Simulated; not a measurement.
# CuF2, a composed functional: a self-consistent calculation at fixed positions

Program: an electronic-structure code (development build), plane waves with its own PAW datasets. The cell is a known structure type with other elements put in, at an estimated volume. It was generated, and needn't be a real material.

## Input

Lengths are in Å, energies in eV and positions fractional. Keys for the starting density, mixing and convergence are left out.

```yaml
crystal:
  lattice:
    - [0.0, 2.465573, 2.465573]
    - [2.465573, 0.0, 2.465573]
    - [2.465573, 2.465573, 0.0]
  atoms:
    - { symbol: Cu, position: [0.0, 0.0, 0.0], spin: 1.0 }
    - { symbol: F, position: [0.25, 0.25, 0.25], spin: 0.0 }
    - { symbol: F, position: [0.75, 0.75, 0.75], spin: 0.0 }
kpoints:
  mp_grid: { grid: [6, 6, 6], shift: [0, 0, 0] }
magnetization:
  spin_polarized: true
scf:
  occupations: { method: fermi_dirac }
hamiltonian:
  pseudopotentials: { kind: paw }
  xc:
    exchange: hjs_pbesol
    correlation: pbesol
    exx: { coeff: 0.26, omega: 0.229 }
basis:
  ecutwfc: 420
```

## Result

- Free energy: -8202.8219 eV per cell, -2734.2740 eV per atom (its zero depends on the PAW datasets)
- Energy extrapolated to zero smearing: -8202.8219 eV per cell
- Valence electrons: 33
- k-points at the start of the run: 16
- Spin: collinear
- Total spin moment of the cell: about 1.0 μB

Electrons near each atom are the smooth valence density's integral over a sphere (radii in Å: Cu 1.40, F 0.96). The spheres may overlap, only waves up to 11 Å⁻¹ are summed, and the values aren't ionic charges. The spin moments are the program's own, from other spheres that don't overlap.

| Atom | Electrons | Spin moment, μB |
|---|---|---|
| Cu 1 | 18.18 | 0.88 |
| F 2 | 6.78 | 0.06 |
| F 3 | 6.78 | 0.06 |

Long-wave Fourier components of the smooth valence density, as the integral over the cell of the density times exp(-iG·r), in electrons:

| h k l | d, Å | Re | Im |
|---|---|---|---|
| 0 0 1 | 2.847 | 14.0 | 0.00 |
| 0 1 0 | 2.847 | 14.0 | 0.00 |
| 1 0 0 | 2.847 | 14.1 | 0.00 |
| 1 1 1 | 2.847 | 14.0 | 0.00 |
| 0 1 1 | 2.466 | 3.32 | 0.00 |
| 1 0 1 | 2.466 | 3.32 | 0.00 |
| 1 1 0 | 2.466 | 3.32 | 0.00 |
| 0 1 -1 | 1.743 | 16.8 | 0.00 |
| 1 0 -1 | 1.743 | 17.0 | 0.00 |
| 1 1 2 | 1.743 | 16.8 | 0.00 |
| 1 2 1 | 1.743 | 16.8 | 0.00 |
| 1 -1 0 | 1.743 | 17.0 | 0.00 |
| 2 1 1 | 1.743 | 17.0 | 0.00 |
| 0 1 2 | 1.487 | 8.57 | 0.00 |

This state isn't known to be the ground state.
